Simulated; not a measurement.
# Ta4Te4Se4Ga, a composed functional: a self-consistent calculation at fixed positions

Program: an electronic-structure code (development build), plane waves with its own PAW datasets. The cell is strained, with displaced atoms. It was generated, and needn't be a real material.

## Input

Lengths are in Å, energies in eV and positions fractional. Keys for the starting density, mixing and convergence are left out.

```yaml
crystal:
  lattice:
    - [-0.151153, 5.304886, 5.538258]
    - [5.414593, -0.030694, 5.4178]
    - [5.469747, 5.239582, -0.085848]
  atoms:
    - { symbol: Ta, position: [0.610772, 0.605865, 0.595121] }
    - { symbol: Ta, position: [0.199875, 0.599656, 0.590045] }
    - { symbol: Ta, position: [0.602811, 0.596329, 0.18731] }
    - { symbol: Ta, position: [0.607718, 0.201783, 0.606041] }
    - { symbol: Te, position: [0.855344, 0.885285, 0.865132] }
    - { symbol: Te, position: [0.4169, 0.875314, 0.840961] }
    - { symbol: Te, position: [0.866619, 0.862114, 0.407027] }
    - { symbol: Te, position: [0.844844, 0.395295, 0.865395] }
    - { symbol: Se, position: [0.367825, 0.363334, 0.369435] }
    - { symbol: Se, position: [0.909791, 0.37727, 0.372115] }
    - { symbol: Se, position: [0.371073, 0.378753, 0.887806] }
    - { symbol: Se, position: [0.377719, 0.896247, 0.373127] }
    - { symbol: Ga, position: [0.981219, 0.021866, 0.983823] }
kpoints:
  mp_grid: { grid: [3, 3, 3], shift: [0.0, 0.0, 0.5] }
magnetization:
  spin_polarized: false
scf:
  occupations: { method: fermi_dirac }
  lower_state_search: "off"
hamiltonian:
  pseudopotentials: { kind: paw }
  xc: { exchange: { b88: 0.51, rpw86: 0.49 }, correlation: lyp }
basis:
  ecutwfc: 420
```

## Result

- Free energy: -93715.6939 eV per cell, -7208.8995 eV per atom (its zero depends on the PAW datasets)
- Energy extrapolated to zero smearing: -93715.5811 eV per cell
- Valence electrons: 193
- k-points at the start of the run: 14
- Spin: not polarised

Electrons near each atom are the smooth valence density's integral over a sphere (radii in Å: Ta 1.40, Te 1.40, Se 1.40, Ga 1.40). The spheres may overlap, only waves up to 11 Å⁻¹ are summed, and the values aren't ionic charges.

| Atom | Electrons |
|---|---|
| Ta 1 | 11.35 |
| Ta 2 | 11.15 |
| Ta 3 | 11.10 |
| Ta 4 | 11.25 |
| Te 5 | 14.39 |
| Te 6 | 14.28 |
| Te 7 | 14.31 |
| Te 8 | 14.42 |
| Se 9 | 15.20 |
| Se 10 | 15.13 |
| Se 11 | 15.22 |
| Se 12 | 15.19 |
| Ga 13 | 12.41 |

Long-wave Fourier components of the smooth valence density, as its integral over the cell times exp(-iG·r), in electrons:

| h k l | d, Å | Re | Im |
|---|---|---|---|
| 1 0 0 | 6.407 | -15.0 | 13.8 |
| 0 0 1 | 6.303 | -15.6 | 12.6 |
| 0 1 0 | 6.227 | -12.0 | 5.98 |
| 1 1 1 | 6.179 | -5.99 | -2.97 |
| 1 1 0 | 5.518 | 11.5 | 0.10 |
| 0 1 1 | 5.514 | 14.2 | -0.12 |
| 1 0 1 | 5.287 | 8.28 | 2.12 |
| 1 0 -1 | 3.975 | 15.4 | 6.35 |
| 1 -1 0 | 3.850 | 13.9 | 4.75 |
| 1 2 1 | 3.830 | 13.6 | -2.17 |
| 2 1 1 | 3.829 | 13.6 | 6.14 |
| 0 1 -1 | 3.806 | 13.0 | -6.94 |
| 1 1 2 | 3.783 | 12.2 | 1.36 |
| 1 -1 -1 | 3.365 | 20.4 | 9.87 |

This state isn't known to be the ground state.
